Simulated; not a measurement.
# Tm3Se3Rh2MnSn, r2SCAN: a self-consistent calculation at fixed positions

Program: an electronic-structure code (development build), plane waves with its own PAW datasets. The cell is a stack of two films. It was generated, and needn't be a real material.

## Input

Lengths are in Å, energies in eV and positions fractional. Keys for the starting density, mixing and convergence are left out.

```yaml
crystal:
  lattice:
    - [4.324917, -0.001902, 4.3e-05]
    - [2.164106, -3.746508, 0.001799]
    - [0.000143, -0.006884, 14.495098]
  atoms:
    - { symbol: Tm, position: [0.335061, 0.51745, 0.06501] }
    - { symbol: Tm, position: [0.651058, 0.872546, 0.266647] }
    - { symbol: Tm, position: [0.036311, 0.192673, 0.481081] }
    - { symbol: Se, position: [0.076412, 0.143707, 0.172624] }
    - { symbol: Se, position: [0.425006, 0.500829, 0.391815] }
    - { symbol: Se, position: [0.706215, 0.877608, 0.606779] }
    - { symbol: Rh, position: [0.77987, 0.447888, 0.926674] }
    - { symbol: Rh, position: [0.109433, 0.760177, 0.809002] }
    - { symbol: Mn, position: [0.434713, 0.143684, 0.86714] }
    - { symbol: Sn, position: [0.769106, 0.477836, 0.721037] }
kpoints:
  mp_grid: { grid: [5, 5, 2], shift: [0.0, 0.0, 0.5] }
magnetization:
  spin_polarized: false
scf:
  occupations: { method: fermi_dirac }
  lower_state_search: standard
hamiltonian:
  pseudopotentials: { kind: paw }
  xc: r2scan
basis:
  ecutwfc: 500
```

## Result

- Free energy: -77980.5134 eV per cell, -7798.0513 eV per atom (its zero depends on the PAW datasets)
- Energy extrapolated to zero smearing: -77979.9461 eV per cell
- Valence electrons: 180
- k-points at the start of the run: 25
- Spin: not polarised

Electrons near each atom are the smooth valence density's integral over a sphere (radii in Å: Tm 1.40, Se 1.40, Rh 1.40, Mn 1.40, Sn 1.40). The spheres may overlap, only waves up to 11 Å⁻¹ are summed, and the values aren't ionic charges.

| Atom | Electrons |
|---|---|
| Tm 1 | 20.89 |
| Tm 2 | 20.96 |
| Tm 3 | 20.89 |
| Se 4 | 15.30 |
| Se 5 | 15.24 |
| Se 6 | 15.25 |
| Rh 7 | 16.17 |
| Rh 8 | 16.23 |
| Mn 9 | 14.35 |
| Sn 10 | 12.37 |

Long-wave Fourier components of the smooth valence density, as its integral over the cell times exp(-iG·r), in electrons:

| h k l | d, Å | Re | Im |
|---|---|---|---|
| 0 0 1 | 14.495 | 7.18 | -0.71 |
| 0 0 2 | 7.247 | -2.62 | 14.2 |
| 0 0 3 | 4.832 | -21.6 | 1.06 |
| 1 1 0 | 3.747 | -1.61 | -8.51 |
| 0 1 0 | 3.746 | -8.24 | -4.95 |
| 1 0 0 | 3.744 | -3.09 | 4.85 |
| 1 1 1 | 3.628 | 4.85 | 11.1 |
| 0 1 1 | 3.627 | -24.9 | -7.38 |
| 1 1 -1 | 3.627 | 10.4 | 14.0 |
| 0 1 -1 | 3.626 | -16.5 | 8.26 |
| 1 0 -1 | 3.626 | 2.41 | -25.5 |
| 1 0 1 | 3.625 | -21.4 | -5.56 |
| 0 0 4 | 3.624 | -2.50 | -1.78 |
| 1 1 2 | 3.329 | 19.0 | -1.01 |

This state isn't known to be the ground state.
